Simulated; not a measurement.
# V2Tm2O6, r2SCAN: a self-consistent calculation at fixed positions

Program: an electronic-structure code (development build), plane waves with its own PAW datasets. The cell is a known structure type with other elements put in, at an estimated volume. It was generated, and needn't be a real material.

## Input

Lengths are in Å, energies in eV and positions fractional. Keys for the starting density, mixing and convergence are left out.

```yaml
crystal:
  lattice:
    - [7.53848367, 0.0, 0.0]
    - [0.0, 3.76924183, 0.0]
    - [0.0, 0.0, 3.76924183]
  atoms:
    - { symbol: V, position: [0.25, 0.5, 0.5], spin: 2.0 }
    - { symbol: V, position: [0.75, 0.5, 0.5], spin: -2.0 }
    - { symbol: Tm, position: [0.0, 0.0, 0.0], spin: 2.0 }
    - { symbol: Tm, position: [0.5, 0.0, 0.0], spin: -2.0 }
    - { symbol: O, position: [0.25, 0.5, 0.0] }
    - { symbol: O, position: [0.75, 0.5, 0.0] }
    - { symbol: O, position: [0.0, 0.5, 0.5] }
    - { symbol: O, position: [0.5, 0.5, 0.5] }
    - { symbol: O, position: [0.25, 0.0, 0.5] }
    - { symbol: O, position: [0.75, 0.0, 0.5] }
kpoints:
  mp_grid: { grid: [3, 5, 5], shift: [0.5, 0.5, 0.5] }
magnetization:
  spin_polarized: true
scf:
  occupations: { method: fermi_dirac, width: 0.0565 }
hamiltonian:
  pseudopotentials: { kind: paw }
  xc: r2scan
basis:
  ecutwfc: 500
```

## Result

- Free energy: -35106.1509 eV per cell, -3510.6151 eV per atom (its zero depends on the PAW datasets)
- Energy extrapolated to zero smearing: -35106.0922 eV per cell
- Valence electrons: 108
- k-points at the start of the run: 38 (the crystal's symmetry wasn't imposed)
- Spin: collinear
- Total spin moment of the cell: about 0.0 μB

Electrons near each atom are the smooth valence density's integral over a sphere (radii in Å: V 1.40, Tm 1.40, O 0.95). The spheres may overlap, only waves up to 11 Å⁻¹ are summed, and the values aren't ionic charges. The spin moments are the program's own, from other spheres that don't overlap.

| Atom | Electrons | Spin moment, μB |
|---|---|---|
| V 1 | 13.97 | 0.98 |
| V 2 | 13.98 | -1.00 |
| Tm 3 | 20.68 | 1.49 |
| Tm 4 | 20.69 | -1.47 |
| O 5 | 5.83 | -0.01 |
| O 6 | 5.83 | 0.01 |
| O 7 | 5.83 | 0.00 |
| O 8 | 5.83 | 0.00 |
| O 9 | 5.83 | -0.01 |
| O 10 | 5.83 | 0.01 |

Long-wave Fourier components of the smooth valence density, as the integral over the cell of the density times exp(-iG·r), in electrons:

| h k l | d, Å | Re | Im |
|---|---|---|---|
| 2 0 0 | 3.769 | 6.08 | 0.00 |
| 0 0 1 | 3.769 | 6.04 | 0.00 |
| 0 1 0 | 3.769 | 6.05 | 0.00 |
| 2 0 1 | 2.665 | 36.0 | 0.00 |
| 2 0 -1 | 2.665 | 36.0 | 0.00 |
| 2 1 0 | 2.665 | 36.0 | 0.00 |
| 2 -1 0 | 2.665 | 36.0 | 0.00 |
| 0 1 1 | 2.665 | 36.0 | 0.00 |
| 0 1 -1 | 2.665 | 36.0 | 0.00 |
| 1 -1 -1 | 2.513 | -0.03 | 0.00 |
| 2 1 1 | 2.176 | 33.2 | 0.00 |
| 2 1 -1 | 2.176 | 33.2 | 0.00 |
| 2 -1 1 | 2.176 | 33.2 | 0.00 |
| 2 -1 -1 | 2.176 | 33.2 | 0.00 |

This state isn't known to be the ground state. An open f shell has many self-consistent states, and a run often ends in a higher one.
